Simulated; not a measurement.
# O2, r2SCAN: a self-consistent calculation at fixed positions

Program: an electronic-structure code (development build), plane waves with its own PAW datasets. The system is an isolated atom, molecule or cluster in a periodic box.

## Input

Lengths are in Å, energies in eV and positions fractional. Keys for the starting density, mixing and convergence are left out.

```yaml
crystal:
  lattice:
    - [10.238408, 0.0, 0.0]
    - [0.0, 9.399953, 0.0]
    - [0.0, 0.0, 12.650546]
  atoms:
    - { symbol: O, position: [0.165337, 0.772892, 0.308531] }
    - { symbol: O, position: [0.137904, 0.716231, 0.42379] }
kpoints:
  mp_grid: { grid: [1, 1, 1], shift: [0.0, 0.0, 0.0] }
magnetization:
  spin_polarized: false
scf:
  occupations: { method: methfessel_paxton, width: 0.1795 }
  lower_state_search: "off"
hamiltonian:
  pseudopotentials: { kind: paw }
  xc: r2scan
basis:
  ecutwfc: 500
```

## Result

- Free energy: -1127.9257 eV per cell, -563.9628 eV per atom (its zero depends on the PAW datasets)
- Energy extrapolated to zero smearing: -1127.9003 eV per cell
- Valence electrons: 12
- k-points at the start of the run: 1
- Spin: not polarised

Electrons near each atom are the smooth valence density's integral over a sphere (radii in Å: O 0.95). The spheres may overlap, only waves up to 11 Å⁻¹ are summed, and the values aren't ionic charges.

| Atom | Electrons |
|---|---|
| O 1 | 5.20 |
| O 2 | 5.20 |

Long-wave Fourier components of the smooth valence density, as its integral over the cell times exp(-iG·r), in electrons:

| h k l | d, Å | Re | Im |
|---|---|---|---|
| 0 0 1 | 12.650 | -7.33 | -8.19 |
| 1 0 0 | 10.238 | 6.70 | -9.42 |
| 0 1 0 | 9.400 | -0.39 | 11.3 |
| 1 0 1 | 7.958 | -10.9 | 1.22 |
| 1 0 -1 | 7.958 | 2.26 | 10.0 |
| 0 1 1 | 7.545 | 8.51 | -7.11 |
| 0 1 -1 | 7.545 | -7.01 | -6.71 |
| 1 1 0 | 6.924 | 8.56 | 6.54 |
| 1 -1 0 | 6.924 | -9.26 | -6.12 |
| 0 0 2 | 6.325 | -0.92 | 8.23 |
| 1 1 1 | 6.074 | -0.84 | -10.8 |
| 1 1 -1 | 6.074 | -8.72 | 1.66 |
| 1 -1 1 | 6.074 | 1.43 | 9.73 |
| 1 -1 -1 | 6.074 | 10.2 | -2.68 |

This state isn't known to be the ground state.
